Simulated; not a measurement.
# CrP, PBE +U: a self-consistent calculation at fixed positions

Program: an electronic-structure code (development build), plane waves with its own PAW datasets. The cell is a known structure type with other elements put in, at an estimated volume. It was generated, and needn't be a real material.

## Input

Lengths are in Å, energies in eV and positions fractional. Keys for the starting density, mixing and convergence are left out.

```yaml
crystal:
  lattice:
    - [0.0, 2.69684532, 2.69684532]
    - [2.69684532, 0.0, 2.69684532]
    - [2.69684532, 2.69684532, 0.0]
  atoms:
    - { symbol: Cr, position: [0.0, 0.0, 0.0], spin: 3.0 }
    - { symbol: P, position: [0.25, 0.25, 0.25] }
kpoints:
  mp_grid: { grid: [6, 6, 6], shift: [0.0, 0.0, 0.0] }
magnetization:
  spin_polarized: true
scf:
  occupations: { method: fermi_dirac, width: 0.0584 }
hamiltonian:
  pseudopotentials: { kind: paw }
  xc: pbe
  hubbard:
    projectors: all-electron-ortho-atomic
    sites: [{ species: Cr, l: d, u_eff: 4.15 }]
basis:
  ecutwfc: 420
```

## Result

- Free energy: -4130.8132 eV per cell, -2065.4066 eV per atom (its zero depends on the PAW datasets)
- Energy extrapolated to zero smearing: -4130.8094 eV per cell
- Valence electrons: 19
- k-points at the start of the run: 16
- Spin: collinear
- Total spin moment of the cell: about 3.0 μB

Electrons near each atom are the smooth valence density's integral over a sphere (radii in Å: Cr 1.40, P 1.39). The spheres may overlap, only waves up to 11 Å⁻¹ are summed, and the values aren't ionic charges. The spin moments are the program's own, from other spheres that don't overlap.

| Atom | Electrons | Spin moment, μB |
|---|---|---|
| Cr 1 | 13.42 | 3.18 |
| P 2 | 4.77 | -0.47 |

Eigenvalues of the Hubbard occupation matrices (spin up; spin down):

- Cr 1 3d: 0.82 0.82 0.82 0.94 0.94; 0.05 0.05 0.13 0.13 0.13

Long-wave Fourier components of the smooth valence density, as the integral over the cell of the density times exp(-iG·r), in electrons:

| h k l | d, Å | Re | Im |
|---|---|---|---|
| 0 0 1 | 3.114 | 9.58 | -1.97 |
| 0 1 0 | 3.114 | 9.58 | -1.97 |
| 1 0 0 | 3.114 | 9.58 | -1.97 |
| 1 1 1 | 3.114 | 9.58 | 1.97 |
| 0 1 1 | 2.697 | 7.34 | 0.00 |
| 1 0 1 | 2.697 | 7.34 | 0.00 |
| 1 1 0 | 2.697 | 7.34 | 0.00 |
| 0 1 -1 | 1.907 | 6.54 | 0.00 |
| 1 0 -1 | 1.907 | 6.54 | 0.00 |
| 1 1 2 | 1.907 | 6.54 | 0.00 |
| 1 2 1 | 1.907 | 6.54 | 0.00 |
| 1 -1 0 | 1.907 | 6.54 | 0.00 |
| 2 1 1 | 1.907 | 6.54 | 0.00 |
| 0 1 2 | 1.626 | 5.12 | -0.15 |

This state isn't known to be the ground state.
